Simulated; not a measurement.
# Rh3Sb, PBE: a self-consistent calculation at fixed positions

Program: an electronic-structure code (development build), plane waves with its own PAW datasets. The cell is a known structure type with other elements put in, at an estimated volume. It was generated, and needn't be a real material.

## Input

Lengths are in Å, energies in eV and positions fractional. Keys for the starting density, mixing and convergence are left out.

```yaml
crystal:
  lattice:
    - [3.94982169, 0.0, 0.0]
    - [0.0, 3.94982169, 0.0]
    - [0.0, 0.0, 3.94982169]
  atoms:
    - { symbol: Rh, position: [0.5, 0.5, 0.0] }
    - { symbol: Rh, position: [0.0, 0.5, 0.5] }
    - { symbol: Rh, position: [0.5, 0.0, 0.5] }
    - { symbol: Sb, position: [0.0, 0.0, 0.0] }
kpoints:
  mp_grid: { grid: [5, 5, 5], shift: [0.5, 0.5, 0.5] }
magnetization:
  spin_polarized: false
scf:
  occupations: { method: methfessel_paxton, width: 0.0361 }
  lower_state_search: "off"
hamiltonian:
  pseudopotentials: { kind: paw }
  xc: pbe
basis:
  ecutwfc: 420
```

## Result

- Free energy: -25694.1050 eV per cell, -6423.5263 eV per atom (its zero depends on the PAW datasets)
- Energy extrapolated to zero smearing: -25694.1046 eV per cell
- Valence electrons: 66
- k-points at the start of the run: 10
- Spin: not polarised

Electrons near each atom are the smooth valence density's integral over a sphere (radii in Å: Rh 1.40, Sb 1.40). The spheres may overlap, only waves up to 11 Å⁻¹ are summed, and the values aren't ionic charges.

| Atom | Electrons |
|---|---|
| Rh 1 | 16.35 |
| Rh 2 | 16.35 |
| Rh 3 | 16.35 |
| Sb 4 | 13.28 |

Long-wave Fourier components of the smooth valence density, as its integral over the cell times exp(-iG·r), in electrons:

| h k l | d, Å | Re | Im |
|---|---|---|---|
| 0 0 1 | 3.950 | -2.20 | 0.00 |
| 0 1 0 | 3.950 | -2.20 | 0.00 |
| 1 0 0 | 3.950 | -2.20 | 0.00 |
| 0 1 1 | 2.793 | -1.73 | 0.00 |
| 0 1 -1 | 2.793 | -1.73 | 0.00 |
| 1 0 1 | 2.793 | -1.73 | 0.00 |
| 1 0 -1 | 2.793 | -1.73 | 0.00 |
| 1 1 0 | 2.793 | -1.73 | 0.00 |
| 1 -1 0 | 2.793 | -1.73 | 0.00 |
| 1 1 1 | 2.280 | 30.8 | 0.00 |
| 1 1 -1 | 2.280 | 30.8 | 0.00 |
| 1 -1 1 | 2.280 | 30.8 | 0.00 |
| 1 -1 -1 | 2.280 | 30.8 | 0.00 |
| 0 0 2 | 1.975 | 25.3 | 0.00 |

This state isn't known to be the ground state.
